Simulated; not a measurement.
# Cr2Pb4, PBE: a self-consistent calculation at fixed positions

Program: an electronic-structure code (development build), plane waves with its own PAW datasets. The cell is strained, with displaced atoms. It was generated, and needn't be a real material.

## Input

Lengths are in Å, energies in eV and positions fractional. Keys for the starting density, mixing and convergence are left out.

```yaml
crystal:
  lattice:
    - [-0.057189, 5.72856, 0.082532]
    - [7.300625, -2.934809, -0.022748]
    - [3.131533, -0.124618, -6.821499]
  atoms:
    - { symbol: Cr, position: [0.865848, 0.640791, 0.653849] }
    - { symbol: Cr, position: [0.185469, 0.377218, 0.370622] }
    - { symbol: Pb, position: [0.094565, 0.282657, 0.861304] }
    - { symbol: Pb, position: [0.835719, 0.694066, 0.137802] }
    - { symbol: Pb, position: [0.557173, 0.071262, 0.727617] }
    - { symbol: Pb, position: [0.495045, 0.957789, 0.262601] }
kpoints:
  mp_grid: { grid: [4, 3, 3], shift: [0.5, 0.0, 0.0] }
magnetization:
  spin_polarized: false
scf:
  occupations: { method: fermi_dirac }
  lower_state_search: "off"
hamiltonian:
  pseudopotentials: { kind: paw }
  xc: pbe
basis:
  ecutwfc: 420
```

## Result

- Free energy: -54367.7465 eV per cell, -9061.2911 eV per atom (its zero depends on the PAW datasets)
- Energy extrapolated to zero smearing: -54367.2712 eV per cell
- Valence electrons: 84
- k-points at the start of the run: 18
- Spin: not polarised

Electrons near each atom are the smooth valence density's integral over a sphere (radii in Å: Cr 1.40, Pb 1.40). The spheres may overlap, only waves up to 11 Å⁻¹ are summed, and the values aren't ionic charges.

| Atom | Electrons |
|---|---|
| Cr 1 | 12.54 |
| Cr 2 | 12.54 |
| Pb 3 | 11.86 |
| Pb 4 | 11.82 |
| Pb 5 | 11.83 |
| Pb 6 | 11.80 |

Long-wave Fourier components of the smooth valence density, as its integral over the cell times exp(-iG·r), in electrons:

| h k l | d, Å | Re | Im |
|---|---|---|---|
| 0 0 1 | 6.827 | -2.99 | 1.22 |
| 0 1 0 | 6.617 | -1.30 | -1.58 |
| 0 1 1 | 6.209 | 15.3 | 1.14 |
| 1 -1 0 | 5.267 | -4.49 | 2.59 |
| 1 0 0 | 5.243 | 6.16 | 4.76 |
| 1 -1 -1 | 4.619 | -1.71 | 3.63 |
| 1 0 1 | 4.468 | -3.72 | 10.0 |
| 0 1 -1 | 3.995 | -4.17 | 0.27 |
| 1 0 -1 | 3.906 | 10.2 | -2.13 |
| 1 -1 1 | 3.831 | 11.2 | -3.40 |
| 0 1 2 | 3.728 | 17.6 | -1.86 |
| 1 -2 -1 | 3.679 | 4.41 | 0.12 |
| 0 2 1 | 3.625 | 9.97 | -7.23 |
| 1 1 1 | 3.587 | 3.94 | -4.03 |

This state isn't known to be the ground state.
